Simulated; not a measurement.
# FeO6Ru2K, r2SCAN: a self-consistent calculation at fixed positions

Program: an electronic-structure code (development build), plane waves with its own PAW datasets. The cell is a known structure type with other elements put in, at an estimated volume. It was generated, and needn't be a real material.

## Input

Lengths are in Å, energies in eV and positions fractional. Keys for the starting density, mixing and convergence are left out.

```yaml
crystal:
  lattice:
    - [0.0, 3.78223, 3.78223]
    - [3.78223, 0.0, 3.78223]
    - [3.78223, 3.78223, 0.0]
  atoms:
    - { symbol: Fe, position: [0.0, 0.0, 0.0] }
    - { symbol: O, position: [0.7843, 0.2157, 0.2157] }
    - { symbol: O, position: [0.2157, 0.7843, 0.2157] }
    - { symbol: O, position: [0.2157, 0.7843, 0.7843] }
    - { symbol: O, position: [0.7843, 0.2157, 0.7843] }
    - { symbol: O, position: [0.2157, 0.2157, 0.7843] }
    - { symbol: O, position: [0.7843, 0.7843, 0.2157] }
    - { symbol: Ru, position: [0.25, 0.25, 0.25] }
    - { symbol: Ru, position: [0.75, 0.75, 0.75] }
    - { symbol: K, position: [0.5, 0.5, 0.5] }
kpoints:
  mp_grid: { grid: [4, 4, 4], shift: [0.0, 0.0, 0.0] }
magnetization:
  spin_polarized: false
scf:
  occupations: { method: fermi_dirac, width: 0.0178 }
  lower_state_search: "off"
hamiltonian:
  pseudopotentials: { kind: paw }
  xc: r2scan
basis:
  ecutwfc: 500
```

## Result

- Free energy: -21198.3067 eV per cell, -2119.8307 eV per atom (its zero depends on the PAW datasets)
- Energy extrapolated to zero smearing: -21198.2976 eV per cell
- Valence electrons: 93
- k-points at the start of the run: 8
- Spin: not polarised

Electrons near each atom are the smooth valence density's integral over a sphere (radii in Å: Fe 1.40, O 0.95, Ru 1.40, K 1.40). The spheres may overlap, only waves up to 11 Å⁻¹ are summed, and the values aren't ionic charges.

| Atom | Electrons |
|---|---|
| Fe 1 | 21.75 |
| O 2 | 5.73 |
| O 3 | 5.73 |
| O 4 | 5.73 |
| O 5 | 5.73 |
| O 6 | 5.73 |
| O 7 | 5.73 |
| Ru 8 | 14.28 |
| Ru 9 | 14.28 |
| K 10 | 8.72 |

Long-wave Fourier components of the smooth valence density, as its integral over the cell times exp(-iG·r), in electrons:

| h k l | d, Å | Re | Im |
|---|---|---|---|
| 0 1 0 | 4.367 | 13.1 | 0.00 |
| 1 0 0 | 4.367 | 13.1 | 0.00 |
| 0 0 1 | 4.367 | 13.1 | 0.00 |
| 1 1 1 | 4.367 | 13.1 | 0.00 |
| 1 1 0 | 3.782 | 7.05 | 0.00 |
| 0 1 1 | 3.782 | 7.05 | 0.00 |
| 1 0 1 | 3.782 | 7.05 | 0.00 |
| 1 -1 0 | 2.674 | 25.4 | 0.00 |
| 0 1 -1 | 2.674 | 25.4 | 0.00 |
| 1 0 -1 | 2.674 | 25.4 | 0.00 |
| 1 2 1 | 2.674 | 25.4 | 0.00 |
| 2 1 1 | 2.674 | 25.4 | 0.00 |
| 1 1 2 | 2.674 | 25.4 | 0.00 |
| 0 2 1 | 2.281 | 4.40 | 0.00 |

This state isn't known to be the ground state.
